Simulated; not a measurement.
# Cl4F12, PBE: a self-consistent calculation at fixed positions

Program: an electronic-structure code (development build), plane waves with its own PAW datasets. The cell is strained, with displaced atoms. It was generated, and needn't be a real material.

## Input

Lengths are in Å, energies in eV and positions fractional. Keys for the starting density, mixing and convergence are left out.

```yaml
crystal:
  lattice:
    - [8.483471, -0.09887, 0.014509]
    - [-0.068267, 5.997205, -0.048577]
    - [0.007436, -0.036054, 4.3124]
  atoms:
    - { symbol: Cl, position: [0.151567, 0.251388, 0.35858] }
    - { symbol: Cl, position: [0.33882, 0.769621, 0.855011] }
    - { symbol: Cl, position: [0.654368, 0.237972, 0.143162] }
    - { symbol: Cl, position: [0.850409, 0.742008, 0.634322] }
    - { symbol: F, position: [0.033149, 0.249945, 0.094585] }
    - { symbol: F, position: [0.468406, 0.747006, 0.606526] }
    - { symbol: F, position: [0.552954, 0.253104, 0.386806] }
    - { symbol: F, position: [0.933438, 0.744906, 0.896545] }
    - { symbol: F, position: [0.140925, 0.540263, 0.386949] }
    - { symbol: F, position: [0.341599, 0.467827, 0.862465] }
    - { symbol: F, position: [0.66205, 0.967226, 0.126823] }
    - { symbol: F, position: [0.845924, 0.052326, 0.62291] }
    - { symbol: F, position: [0.850813, 0.447732, 0.628291] }
    - { symbol: F, position: [0.647125, 0.544065, 0.118344] }
    - { symbol: F, position: [0.360317, 0.019274, 0.886373] }
    - { symbol: F, position: [0.15162, 0.96198, 0.3832] }
kpoints:
  mp_grid: { grid: [2, 3, 4], shift: [0.0, 0.5, 0.5] }
magnetization:
  spin_polarized: false
scf:
  occupations: { method: fermi_dirac }
  lower_state_search: "off"
hamiltonian:
  pseudopotentials: { kind: paw }
  xc: pbe
basis:
  ecutwfc: 420
```

## Result

- Free energy: -13989.6652 eV per cell, -874.3541 eV per atom (its zero depends on the PAW datasets)
- Energy extrapolated to zero smearing: -13989.6652 eV per cell
- Valence electrons: 112
- k-points at the start of the run: 12
- Spin: not polarised

Electrons near each atom are the smooth valence density's integral over a sphere (radii in Å: Cl 1.28, F 0.96). The spheres may overlap, only waves up to 11 Å⁻¹ are summed, and the values aren't ionic charges.

| Atom | Electrons |
|---|---|
| Cl 1 | 7.38 |
| Cl 2 | 7.98 |
| Cl 3 | 8.53 |
| Cl 4 | 8.34 |
| F 5 | 6.81 |
| F 6 | 6.80 |
| F 7 | 7.07 |
| F 8 | 7.11 |
| F 9 | 6.69 |
| F 10 | 6.68 |
| F 11 | 6.77 |
| F 12 | 6.64 |
| F 13 | 6.68 |
| F 14 | 6.67 |
| F 15 | 6.89 |
| F 16 | 6.69 |

Long-wave Fourier components of the smooth valence density, as its integral over the cell times exp(-iG·r), in electrons:

| h k l | d, Å | Re | Im |
|---|---|---|---|
| 1 0 0 | 8.482 | 0.64 | 2.64 |
| 0 1 0 | 5.995 | 0.28 | -0.05 |
| 1 -1 0 | 4.950 | -2.54 | 1.80 |
| 1 1 0 | 4.844 | 0.19 | -1.32 |
| 0 0 1 | 4.312 | -0.26 | 0.73 |
| 2 0 0 | 4.241 | -2.12 | 0.53 |
| 1 0 1 | 3.849 | -8.07 | 0.77 |
| 1 0 -1 | 3.839 | -9.37 | 0.86 |
| 0 1 -1 | 3.528 | 18.8 | 1.75 |
| 2 -1 0 | 3.500 | 14.5 | 1.40 |
| 0 1 1 | 3.474 | -16.7 | -0.56 |
| 2 1 0 | 3.425 | -16.7 | 0.03 |
| 1 -1 1 | 3.276 | 1.98 | -0.45 |
| 1 1 -1 | 3.239 | -5.65 | -0.16 |

This state isn't known to be the ground state.
